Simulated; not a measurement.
# RbCsF8Au2, PBE: a self-consistent calculation at fixed positions

Program: an electronic-structure code (development build), plane waves with its own PAW datasets. The cell is a crystal's, with a point defect. It was generated, and needn't be a real material.

## Input

Lengths are in Å, energies in eV and positions fractional. Keys for the starting density, mixing and convergence are left out.

```yaml
crystal:
  lattice:
    - [0.040743, 6.279478, 0.095404]
    - [6.401186, 0.040743, -0.024447]
    - [3.244402, 3.068643, -5.982051]
  atoms:
    - { symbol: Rb, position: [0.265663, 0.250649, 0.496513] }
    - { symbol: Cs, position: [0.766892, 0.750813, 0.506056] }
    - { symbol: F, position: [0.780156, 0.265855, 0.769627] }
    - { symbol: F, position: [0.328703, 0.49096, 0.750043] }
    - { symbol: F, position: [0.456335, 0.962943, 0.767286] }
    - { symbol: F, position: [0.930674, 0.782215, 0.761759] }
    - { symbol: F, position: [0.739185, 0.538259, 0.229227] }
    - { symbol: F, position: [0.223445, 0.697914, 0.249536] }
    - { symbol: F, position: [0.023192, 0.232585, 0.220965] }
    - { symbol: F, position: [0.562008, 0.059673, 0.231661] }
    - { symbol: Au, position: [0.494135, 0.002079, 0.003044] }
    - { symbol: Au, position: [0.990466, 0.539755, 0.967485] }
kpoints:
  mp_grid: { grid: [3, 3, 3], shift: [0.0, 0.0, 0.0] }
magnetization:
  spin_polarized: false
scf:
  occupations: { method: methfessel_paxton, width: 0.0875 }
hamiltonian:
  pseudopotentials: { kind: paw }
  xc: pbe
total_charge: 2
basis:
  ecutwfc: 420
```

## Result

- Free energy: -41703.8665 eV per cell, -3475.3222 eV per atom (its zero depends on the PAW datasets)
- Energy extrapolated to zero smearing: -41703.8617 eV per cell
- Valence electrons: 110
- k-points at the start of the run: 14
- Spin: not polarised

Electrons near each atom are the smooth valence density's integral over a sphere (radii in Å: Rb 1.40, Cs 1.40, F 0.96, Au 1.40). The spheres may overlap, only waves up to 11 Å⁻¹ are summed, and the values aren't ionic charges.

| Atom | Electrons |
|---|---|
| Rb 1 | 7.43 |
| Cs 2 | 6.61 |
| F 3 | 6.55 |
| F 4 | 6.50 |
| F 5 | 6.57 |
| F 6 | 6.69 |
| F 7 | 6.57 |
| F 8 | 6.52 |
| F 9 | 6.51 |
| F 10 | 6.52 |
| Au 11 | 17.53 |
| Au 12 | 17.84 |

Long-wave Fourier components of the smooth valence density, as its integral over the cell times exp(-iG·r), in electrons:

| h k l | d, Å | Re | Im |
|---|---|---|---|
| 0 0 1 | 6.015 | 23.3 | 3.11 |
| 0 1 1 | 5.670 | -1.74 | 1.51 |
| 1 0 0 | 5.636 | -1.26 | 2.99 |
| 0 1 0 | 5.632 | -0.66 | 2.94 |
| 1 0 1 | 5.497 | -0.63 | 2.96 |
| 1 1 1 | 4.511 | -30.6 | -1.08 |
| 1 -1 0 | 4.453 | -31.7 | -4.41 |
| 1 1 0 | 3.637 | -33.9 | 4.84 |
| 1 -1 -1 | 3.626 | -37.1 | -4.76 |
| 1 1 2 | 3.581 | -38.6 | -2.43 |
| 1 -1 1 | 3.533 | -33.9 | -2.51 |
| 1 0 -1 | 3.427 | 0.53 | 2.95 |
| 0 1 2 | 3.411 | -0.08 | -2.90 |
| 0 1 -1 | 3.386 | 3.92 | 3.64 |

This state isn't known to be the ground state.
